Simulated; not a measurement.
# Sr2S2Cu2F2, PBE +U: a self-consistent calculation at fixed positions

Program: an electronic-structure code (development build), plane waves with its own PAW datasets. The cell matches entry 1528746 of the Crystallography Open Database, at 1.050 times its volume per atom.

## Input

Lengths are in Å, energies in eV and positions fractional. Keys for the starting density, mixing and convergence are left out.

```yaml
crystal:
  lattice:
    - [4.02076287, 0.0, 0.0]
    - [0.0, 4.02076287, 0.0]
    - [0.0, 0.0, 8.80075473]
  atoms:
    - { symbol: Sr, position: [0.25, 0.25, 0.1677] }
    - { symbol: Sr, position: [0.75, 0.75, 0.8323] }
    - { symbol: S, position: [0.25, 0.25, 0.6648] }
    - { symbol: S, position: [0.75, 0.75, 0.3352] }
    - { symbol: Cu, position: [0.25, 0.75, 0.0], spin: 1.0 }
    - { symbol: Cu, position: [0.75, 0.25, 0.0], spin: -1.0 }
    - { symbol: F, position: [0.25, 0.75, 0.5] }
    - { symbol: F, position: [0.75, 0.25, 0.5] }
kpoints:
  mp_grid: { grid: [5, 5, 2], shift: [0.0, 0.0, 0.5] }
magnetization:
  spin_polarized: true
scf:
  occupations: { method: gaussian, width: 0.1816 }
hamiltonian:
  pseudopotentials: { kind: paw }
  xc: pbe
  hubbard:
    projectors: all-electron-ortho-atomic
    sites: [{ species: Cu, l: d, u_eff: 2.79 }]
basis:
  ecutwfc: 420
```

## Result

- Free energy: -23751.1440 eV per cell, -2968.8930 eV per atom (its zero depends on the PAW datasets)
- Energy extrapolated to zero smearing: -23751.1042 eV per cell
- Valence electrons: 84
- k-points at the start of the run: 6
- Spin: collinear
- Total spin moment of the cell: about -3.6 μB

Electrons near each atom are the smooth valence density's integral over a sphere (radii in Å: Sr 1.40, S 1.32, Cu 1.40, F 0.96). The spheres may overlap, only waves up to 11 Å⁻¹ are summed, and the values aren't ionic charges. The spin moments are the program's own, from other spheres that don't overlap.

| Atom | Electrons | Spin moment, μB |
|---|---|---|
| Sr 1 | 8.36 | -0.03 |
| Sr 2 | 8.36 | -0.03 |
| S 3 | 4.90 | -0.86 |
| S 4 | 4.90 | -0.86 |
| Cu 5 | 18.70 | -0.06 |
| Cu 6 | 18.70 | -0.06 |
| F 7 | 6.53 | -0.45 |
| F 8 | 6.53 | -0.45 |

Long-wave Fourier components of the smooth valence density, as its integral over the cell times exp(-iG·r), in electrons:

| h k l | d, Å | Re | Im |
|---|---|---|---|
| 0 0 1 | 8.801 | 26.2 | 0.00 |
| 0 0 2 | 4.400 | 35.2 | 0.00 |
| 0 1 1 | 3.657 | -3.99 | 0.00 |
| 0 1 -1 | 3.657 | 3.99 | 0.00 |
| 1 0 1 | 3.657 | -3.99 | 0.00 |
| 1 0 -1 | 3.657 | 3.99 | 0.00 |
| 0 1 2 | 2.968 | -12.1 | 0.00 |
| 0 1 -2 | 2.968 | 12.1 | 0.00 |
| 1 0 2 | 2.968 | -12.1 | 0.00 |
| 1 0 -2 | 2.968 | 12.1 | 0.00 |
| 0 0 3 | 2.934 | 14.0 | 0.00 |
| 1 1 0 | 2.843 | 25.8 | 0.00 |
| 1 -1 0 | 2.843 | -25.8 | 0.00 |
| 1 1 1 | 2.705 | 15.5 | 0.00 |

This state isn't known to be the ground state.
